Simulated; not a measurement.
# BSbCaMg2As2, r2SCAN: a self-consistent calculation at fixed positions

Program: an electronic-structure code (development build), plane waves with its own PAW datasets. The cell is a stack of two films. It was generated, and needn't be a real material.

## Input

Lengths are in Å, energies in eV and positions fractional. Keys for the starting density, mixing and convergence are left out.

```yaml
crystal:
  lattice:
    - [3.932162, -0.094833, 0.006263]
    - [1.883953, 3.337878, 0.076884]
    - [0.018042, 0.24534, 11.523931]
  atoms:
    - { symbol: B, position: [0.842716, 0.955678, 0.082361] }
    - { symbol: Sb, position: [0.121274, 0.342637, 0.135376] }
    - { symbol: Ca, position: [0.91002, 0.029897, 0.872418] }
    - { symbol: Mg, position: [0.277653, 0.379448, 0.600265] }
    - { symbol: Mg, position: [0.606998, 0.737102, 0.39034] }
    - { symbol: As, position: [0.249329, 0.398999, 0.311765] }
    - { symbol: As, position: [0.567005, 0.71251, 0.679189] }
kpoints:
  mp_grid: { grid: [5, 5, 2], shift: [0.5, 0.5, 0.0] }
magnetization:
  spin_polarized: false
scf:
  occupations: { method: fermi_dirac }
  lower_state_search: "off"
hamiltonian:
  pseudopotentials: { kind: paw }
  xc: r2scan
basis:
  ecutwfc: 500
```

## Result

- Free energy: -22057.3917 eV per cell, -3151.0560 eV per atom (its zero depends on the PAW datasets)
- Energy extrapolated to zero smearing: -22057.3757 eV per cell
- Valence electrons: 78
- k-points at the start of the run: 26
- Spin: not polarised

Electrons near each atom are the smooth valence density's integral over a sphere (radii in Å: B 1.15, Sb 1.40, Ca 1.40, Mg 1.40, As 1.40). The spheres may overlap, only waves up to 11 Å⁻¹ are summed, and the values aren't ionic charges.

| Atom | Electrons |
|---|---|
| B 1 | 2.73 |
| Sb 2 | 13.54 |
| Ca 3 | 8.43 |
| Mg 4 | 9.23 |
| Mg 5 | 9.20 |
| As 6 | 14.78 |
| As 7 | 14.35 |

Long-wave Fourier components of the smooth valence density, as its integral over the cell times exp(-iG·r), in electrons:

| h k l | d, Å | Re | Im |
|---|---|---|---|
| 0 0 1 | 11.516 | -8.53 | -6.18 |
| 0 0 2 | 5.758 | -14.3 | -7.45 |
| 0 0 3 | 3.839 | 15.2 | -1.06 |
| 1 0 0 | 3.471 | -3.88 | -11.2 |
| 0 1 0 | 3.380 | -14.8 | -2.29 |
| 1 0 -1 | 3.340 | 32.2 | 11.8 |
| 1 1 0 | 3.327 | -19.8 | -0.20 |
| 1 0 1 | 3.307 | 5.20 | -4.29 |
| 0 1 1 | 3.282 | -1.41 | 1.11 |
| 1 1 1 | 3.218 | 15.4 | 17.5 |
| 0 1 -1 | 3.206 | 23.5 | -19.3 |
| 1 1 -1 | 3.175 | 0.47 | -12.3 |
| 1 0 -2 | 2.996 | 12.5 | 4.01 |
| 0 1 2 | 2.971 | 1.22 | 8.72 |

This state isn't known to be the ground state.
